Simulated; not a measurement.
# Tl8I8Be, a composed functional: a self-consistent calculation at fixed positions

Program: an electronic-structure code (development build), plane waves with its own PAW datasets. The cell is a crystal's, with a point defect. It was generated, and needn't be a real material.

## Input

Lengths are in Å, energies in eV and positions fractional. Keys for the starting density, mixing and convergence are left out.

```yaml
crystal:
  lattice:
    - [8.196118, -0.015741, 0.027381]
    - [-0.015741, 8.143085, 0.027465]
    - [0.027381, 0.027465, 8.209319]
  atoms:
    - { symbol: Tl, position: [0.987925, 0.012045, 0.000788] }
    - { symbol: Tl, position: [0.984192, 0.018155, 0.498541] }
    - { symbol: Tl, position: [0.998346, 0.511944, 0.997706] }
    - { symbol: Tl, position: [0.010901, 0.499007, 0.510909] }
    - { symbol: Tl, position: [0.505804, 0.972252, 0.991335] }
    - { symbol: Tl, position: [0.484432, 0.019085, 0.531295] }
    - { symbol: Tl, position: [0.498155, 0.494477, 0.984532] }
    - { symbol: Tl, position: [0.507153, 0.491106, 0.512101] }
    - { symbol: I, position: [0.254495, 0.228829, 0.245578] }
    - { symbol: I, position: [0.235545, 0.265438, 0.753298] }
    - { symbol: I, position: [0.239559, 0.761681, 0.259965] }
    - { symbol: I, position: [0.239194, 0.753902, 0.731135] }
    - { symbol: I, position: [0.738436, 0.256782, 0.235458] }
    - { symbol: I, position: [0.738448, 0.273733, 0.750054] }
    - { symbol: I, position: [0.747935, 0.739278, 0.246802] }
    - { symbol: I, position: [0.742148, 0.745891, 0.755497] }
    - { symbol: Be, position: [0.751344, 0.642742, 0.478526] }
kpoints:
  mp_grid: { grid: [3, 3, 3], shift: [0.5, 0.5, 0.0] }
magnetization:
  spin_polarized: false
scf:
  occupations: { method: fermi_dirac, width: 0.0833 }
  lower_state_search: "off"
hamiltonian:
  pseudopotentials: { kind: paw }
  xc: { exchange: { rpw86: 0.6, pbe: 0.4 }, correlation: vwn5 }
total_charge: 2
basis:
  ecutwfc: 420
```

## Result

- Free energy: -153692.5861 eV per cell, -9040.7404 eV per atom (its zero depends on the PAW datasets)
- Energy extrapolated to zero smearing: -153692.5844 eV per cell
- Valence electrons: 240
- k-points at the start of the run: 14
- Spin: not polarised

Electrons near each atom are the smooth valence density's integral over a sphere (radii in Å: Tl 1.40, I 1.40, Be 1.31). The spheres may overlap, only waves up to 11 Å⁻¹ are summed, and the values aren't ionic charges.

| Atom | Electrons |
|---|---|
| Tl 1 | 11.14 |
| Tl 2 | 11.15 |
| Tl 3 | 11.16 |
| Tl 4 | 11.18 |
| Tl 5 | 11.14 |
| Tl 6 | 11.16 |
| Tl 7 | 11.17 |
| Tl 8 | 11.20 |
| I 9 | 15.09 |
| I 10 | 15.10 |
| I 11 | 15.10 |
| I 12 | 15.12 |
| I 13 | 15.12 |
| I 14 | 15.14 |
| I 15 | 15.26 |
| I 16 | 15.15 |
| Be 17 | 2.24 |

Long-wave Fourier components of the smooth valence density, as its integral over the cell times exp(-iG·r), in electrons:

| h k l | d, Å | Re | Im |
|---|---|---|---|
| 0 0 1 | 8.209 | -1.18 | 5.41 |
| 1 0 0 | 8.196 | -0.20 | 2.52 |
| 0 1 0 | 8.143 | -3.66 | -0.39 |
| 1 0 1 | 5.819 | -0.29 | 1.52 |
| 0 1 1 | 5.801 | 0.93 | -5.47 |
| 1 -1 0 | 5.788 | 1.00 | -6.82 |
| 1 0 -1 | 5.781 | -0.59 | 6.54 |
| 1 1 0 | 5.765 | -0.46 | -4.10 |
| 0 1 -1 | 5.762 | 0.39 | 4.70 |
| 1 1 1 | 4.739 | -2.75 | -2.12 |
| 1 -1 -1 | 4.730 | 6.30 | 5.11 |
| 1 -1 1 | 4.730 | -3.04 | 1.92 |
| 1 1 -1 | 4.697 | -0.78 | 1.27 |
| 0 0 2 | 4.104 | -29.1 | -6.18 |

This state isn't known to be the ground state.
